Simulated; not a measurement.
# TeGaSr, r2SCAN: a self-consistent calculation at fixed positions

Program: an electronic-structure code (development build), plane waves with its own PAW datasets. The system is an isolated atom, molecule or cluster in a periodic box.

## Input

Lengths are in Å, energies in eV and positions fractional. Keys for the starting density, mixing and convergence are left out.

```yaml
crystal:
  lattice:
    - [13.07833, 0.0, 0.0]
    - [0.0, 10.866214, 0.0]
    - [0.0, 0.0, 14.2409]
  atoms:
    - { symbol: Te, position: [0.404774353, 0.487177296, 0.371730193] }
    - { symbol: Ga, position: [0.595225647, 0.487706639, 0.444246283] }
    - { symbol: Sr, position: [0.503077508, 0.512822704, 0.628269807] }
kpoints:
  mp_grid: { grid: [1, 1, 1], shift: [0.0, 0.0, 0.0] }
magnetization:
  spin_polarized: true
scf:
  occupations: { method: fermi_dirac }
hamiltonian:
  pseudopotentials: { kind: paw }
  xc: r2scan
basis:
  ecutwfc: 500
```

## Result

- Free energy: -14337.9748 eV per cell, -4779.3249 eV per atom (its zero depends on the PAW datasets)
- Energy extrapolated to zero smearing: -14337.9694 eV per cell
- Valence electrons: 39
- k-points at the start of the run: 1
- Spin: collinear
- Total spin moment of the cell: about -1.0 μB

Electrons near each atom are the smooth valence density's integral over a sphere (radii in Å: Te 1.40, Ga 1.40, Sr 1.40). The spheres may overlap, only waves up to 11 Å⁻¹ are summed, and the values aren't ionic charges. The spin moments are the program's own, from other spheres that don't overlap.

| Atom | Electrons | Spin moment, μB |
|---|---|---|
| Te 1 | 14.01 | -0.08 |
| Ga 2 | 11.72 | -0.03 |
| Sr 3 | 7.90 | -0.06 |

Long-wave Fourier components of the smooth valence density, as its integral over the cell times exp(-iG·r), in electrons:

| h k l | d, Å | Re | Im |
|---|---|---|---|
| 0 0 1 | 14.241 | -29.3 | -9.24 |
| 1 0 0 | 13.078 | -32.6 | -1.57 |
| 0 1 0 | 10.866 | -36.8 | -1.50 |
| 1 0 1 | 9.633 | 20.4 | 5.69 |
| 1 0 -1 | 9.633 | 28.4 | -7.15 |
| 0 1 1 | 8.639 | 26.1 | 10.2 |
| 0 1 -1 | 8.639 | 29.5 | -7.65 |
| 1 1 0 | 8.358 | 30.7 | 2.44 |
| 1 -1 0 | 8.358 | 31.0 | 0.25 |
| 1 1 1 | 7.208 | -18.1 | -6.07 |
| 1 1 -1 | 7.208 | -28.4 | 5.81 |
| 1 -1 1 | 7.208 | -20.9 | -4.75 |
| 1 -1 -1 | 7.208 | -25.5 | 8.28 |
| 0 0 2 | 7.120 | 8.41 | 14.3 |

This state isn't known to be the ground state.
